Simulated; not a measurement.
# FeO3Bi, a composed functional: a self-consistent calculation at fixed positions

Program: an electronic-structure code (development build), plane waves with its own PAW datasets. The cell matches entry 1531017 of the Crystallography Open Database, at 1.000 times its volume per atom.

## Input

Lengths are in Å, energies in eV and positions fractional. Keys for the starting density, mixing and convergence are left out.

```yaml
crystal:
  lattice:
    - [3.95131908, 0.0, 0.0]
    - [0.02758525, 3.9512191, 0.0]
    - [0.02758525, 0.02739528, 3.95112912]
  atoms:
    - { symbol: Fe, position: [0.5, 0.5, 0.5], spin: 4.0 }
    - { symbol: O, position: [0.0, 0.5, 0.5] }
    - { symbol: O, position: [0.5, 0.0, 0.5] }
    - { symbol: O, position: [0.5, 0.5, 0.0] }
    - { symbol: Bi, position: [0.0, 0.0, 0.0] }
kpoints:
  mp_grid: { grid: [5, 5, 5], shift: [0, 0, 0] }
magnetization:
  spin_polarized: true
scf:
  occupations: { method: fermi_dirac }
hamiltonian:
  pseudopotentials: { kind: paw }
  xc:
    exchange: hjs_pbesol
    correlation: pbesol
    exx: { coeff: 0.189, omega: 0.282 }
basis:
  ecutwfc: 420
```

## Result

- Free energy: -18413.5413 eV per cell, -3682.7083 eV per atom (its zero depends on the PAW datasets)
- Energy extrapolated to zero smearing: -18413.5358 eV per cell
- Valence electrons: 49
- k-points at the start of the run: 19
- Spin: collinear
- Total spin moment of the cell: about 5.0 μB

Electrons near each atom are the smooth valence density's integral over a sphere (radii in Å: Fe 1.40, O 0.95, Bi 1.40). The spheres may overlap, only waves up to 11 Å⁻¹ are summed, and the values aren't ionic charges. The spin moments are the program's own, from other spheres that don't overlap.

| Atom | Electrons | Spin moment, μB |
|---|---|---|
| Fe 1 | 16.12 | 3.99 |
| O 2 | 5.66 | 0.21 |
| O 3 | 5.66 | 0.21 |
| O 4 | 5.66 | 0.21 |
| Bi 5 | 12.28 | 0.00 |

Long-wave Fourier components of the smooth valence density, as its integral over the cell times exp(-iG·r), in electrons:

| h k l | d, Å | Re | Im |
|---|---|---|---|
| 0 1 0 | 3.951 | -8.03 | 0.00 |
| 1 0 0 | 3.951 | -8.03 | 0.00 |
| 0 0 1 | 3.951 | -8.03 | 0.00 |
| 1 1 0 | 2.804 | 13.6 | 0.00 |
| 0 1 1 | 2.804 | 13.6 | 0.00 |
| 1 0 1 | 2.804 | 13.6 | 0.00 |
| 1 -1 0 | 2.784 | 13.6 | 0.00 |
| 0 1 -1 | 2.784 | 13.6 | 0.00 |
| 1 0 -1 | 2.784 | 13.6 | 0.00 |
| 1 1 1 | 2.297 | 7.00 | 0.00 |
| 1 1 -1 | 2.276 | 6.87 | 0.00 |
| 1 -1 1 | 2.276 | 6.87 | 0.00 |
| 1 -1 -1 | 2.276 | 6.87 | 0.00 |
| 0 2 0 | 1.976 | 21.4 | 0.00 |

This state isn't known to be the ground state.
